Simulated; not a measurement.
# Fe2Ga4W4, a composed functional: a self-consistent calculation at fixed positions

Program: an electronic-structure code (development build), plane waves with its own PAW datasets. The cell is a known structure type with other elements put in, at an estimated volume. It was generated, and needn't be a real material.

## Input

Lengths are in Å, energies in eV and positions fractional. Keys for the starting density, mixing and convergence are left out.

```yaml
crystal:
  lattice:
    - [6.450595, 0.0, 0.0]
    - [0.0, 6.450595, 0.0]
    - [0.0, 0.0, 3.522966]
  atoms:
    - { symbol: Fe, position: [0.0, 0.0, 0.0] }
    - { symbol: Fe, position: [0.5, 0.5, 0.0] }
    - { symbol: Ga, position: [0.39, 0.89, 0.0] }
    - { symbol: Ga, position: [0.11, 0.39, 0.0] }
    - { symbol: Ga, position: [0.61, 0.11, 0.0] }
    - { symbol: Ga, position: [0.89, 0.61, 0.0] }
    - { symbol: W, position: [0.18, 0.68, 0.5] }
    - { symbol: W, position: [0.32, 0.18, 0.5] }
    - { symbol: W, position: [0.82, 0.32, 0.5] }
    - { symbol: W, position: [0.68, 0.82, 0.5] }
kpoints:
  mp_grid: { grid: [3, 3, 5], shift: [0.5, 0.5, 0.5] }
magnetization:
  spin_polarized: false
scf:
  occupations: { method: fermi_dirac, width: 0.0855 }
  lower_state_search: "off"
hamiltonian:
  pseudopotentials: { kind: paw }
  xc: { exchange: r2scan, correlation: pbesol }
basis:
  ecutwfc: 500
```

## Result

- Free energy: -65791.8159 eV per cell, -6579.1816 eV per atom (its zero depends on the PAW datasets)
- Energy extrapolated to zero smearing: -65791.6479 eV per cell
- Valence electrons: 140
- k-points at the start of the run: 9
- Spin: not polarised

Electrons near each atom are the smooth valence density's integral over a sphere (radii in Å: Fe 1.40, Ga 1.40, W 1.40). The spheres may overlap, only waves up to 11 Å⁻¹ are summed, and the values aren't ionic charges.

| Atom | Electrons |
|---|---|
| Fe 1 | 15.63 |
| Fe 2 | 15.63 |
| Ga 3 | 13.14 |
| Ga 4 | 13.14 |
| Ga 5 | 13.14 |
| Ga 6 | 13.14 |
| W 7 | 12.41 |
| W 8 | 12.41 |
| W 9 | 12.41 |
| W 10 | 12.41 |

Long-wave Fourier components of the smooth valence density, as its integral over the cell times exp(-iG·r), in electrons:

| h k l | d, Å | Re | Im |
|---|---|---|---|
| 1 1 0 | 4.561 | -5.96 | 0.00 |
| 1 -1 0 | 4.561 | -5.96 | 0.00 |
| 0 0 1 | 3.523 | 30.0 | 0.00 |
| 0 2 0 | 3.225 | 10.9 | 0.00 |
| 2 0 0 | 3.225 | 10.9 | 0.00 |
| 1 2 0 | 2.885 | 2.87 | 0.00 |
| 1 -2 0 | 2.885 | -2.87 | 0.00 |
| 2 1 0 | 2.885 | -2.87 | 0.00 |
| 2 -1 0 | 2.885 | 2.87 | 0.00 |
| 1 1 1 | 2.788 | 5.94 | 0.00 |
| 1 1 -1 | 2.788 | 5.94 | 0.00 |
| 1 -1 1 | 2.788 | 5.94 | 0.00 |
| 1 -1 -1 | 2.788 | 5.94 | 0.00 |
| 0 2 1 | 2.379 | 38.9 | 0.00 |

This state isn't known to be the ground state.
